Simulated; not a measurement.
# Mg4Li4N4, a composed functional: a self-consistent calculation at fixed positions

Program: an electronic-structure code (development build), plane waves with its own PAW datasets. The cell is strained, with displaced atoms. It was generated, and needn't be a real material.

## Input

Lengths are in Å, energies in eV and positions fractional. Keys for the starting density, mixing and convergence are left out.

```yaml
crystal:
  lattice:
    - [7.272381, 0.031515, -0.120235]
    - [0.015439, 3.644024, 0.049385]
    - [-0.084218, 0.070612, 4.868355]
  atoms:
    - { symbol: Mg, position: [0.147127, 0.277819, 0.027041] }
    - { symbol: Mg, position: [0.368274, 0.806618, 0.511199] }
    - { symbol: Mg, position: [0.673561, 0.269667, 0.485458] }
    - { symbol: Mg, position: [0.859952, 0.70857, 0.96136] }
    - { symbol: Li, position: [0.074601, 0.241143, 0.54965] }
    - { symbol: Li, position: [0.394691, 0.7322, 0.017008] }
    - { symbol: Li, position: [0.597724, 0.229488, 0.946211] }
    - { symbol: Li, position: [0.904634, 0.770544, 0.511958] }
    - { symbol: "N", position: [0.341475, 0.212457, 0.292411] }
    - { symbol: "N", position: [0.099906, 0.812462, 0.775359] }
    - { symbol: "N", position: [0.89676, 0.256504, 0.255951] }
    - { symbol: "N", position: [0.604074, 0.787953, 0.733283] }
kpoints:
  mp_grid: { grid: [3, 5, 4], shift: [0.0, 0.5, 0.0] }
magnetization:
  spin_polarized: false
scf:
  occupations: { method: fermi_dirac }
  lower_state_search: "off"
hamiltonian:
  pseudopotentials: { kind: paw }
  xc: { exchange: slater, correlation: pbe }
basis:
  ecutwfc: 420
```

## Result

- Free energy: -9828.6506 eV per cell, -819.0542 eV per atom (its zero depends on the PAW datasets)
- Energy extrapolated to zero smearing: -9828.6505 eV per cell
- Valence electrons: 72
- k-points at the start of the run: 31
- Spin: not polarised

Electrons near each atom are the smooth valence density's integral over a sphere (radii in Å: Mg 1.40, Li 1.40, N 1.02). The spheres may overlap, only waves up to 11 Å⁻¹ are summed, and the values aren't ionic charges.

| Atom | Electrons |
|---|---|
| Mg 1 | 9.79 |
| Mg 2 | 9.92 |
| Mg 3 | 9.46 |
| Mg 4 | 9.57 |
| Li 5 | 3.88 |
| Li 6 | 3.21 |
| Li 7 | 3.32 |
| Li 8 | 3.68 |
| N 9 | 4.79 |
| N 10 | 4.78 |
| N 11 | 4.74 |
| N 12 | 4.78 |

Long-wave Fourier components of the smooth valence density, as the integral over the cell of the density times exp(-iG·r), in electrons:

| h k l | d, Å | Re | Im |
|---|---|---|---|
| 1 0 0 | 7.269 | 2.58 | 0.23 |
| 0 0 1 | 4.865 | -1.49 | 1.87 |
| 1 0 -1 | 4.108 | 16.0 | -1.36 |
| 1 0 1 | 3.981 | 10.1 | -2.12 |
| 0 1 0 | 3.643 | 2.19 | -0.88 |
| 2 0 0 | 3.635 | -3.62 | 1.66 |
| 1 1 0 | 3.269 | -3.57 | -6.20 |
| 1 -1 0 | 3.245 | -2.79 | -1.63 |
| 2 0 -1 | 2.960 | -9.16 | -5.90 |
| 0 1 1 | 2.956 | -20.9 | 3.03 |
| 0 1 -1 | 2.877 | 10.6 | -0.30 |
| 2 0 1 | 2.865 | 11.0 | 0.79 |
| 1 -1 -1 | 2.751 | 13.2 | -0.13 |
| 1 1 1 | 2.726 | -18.6 | 4.24 |

This state isn't known to be the ground state.
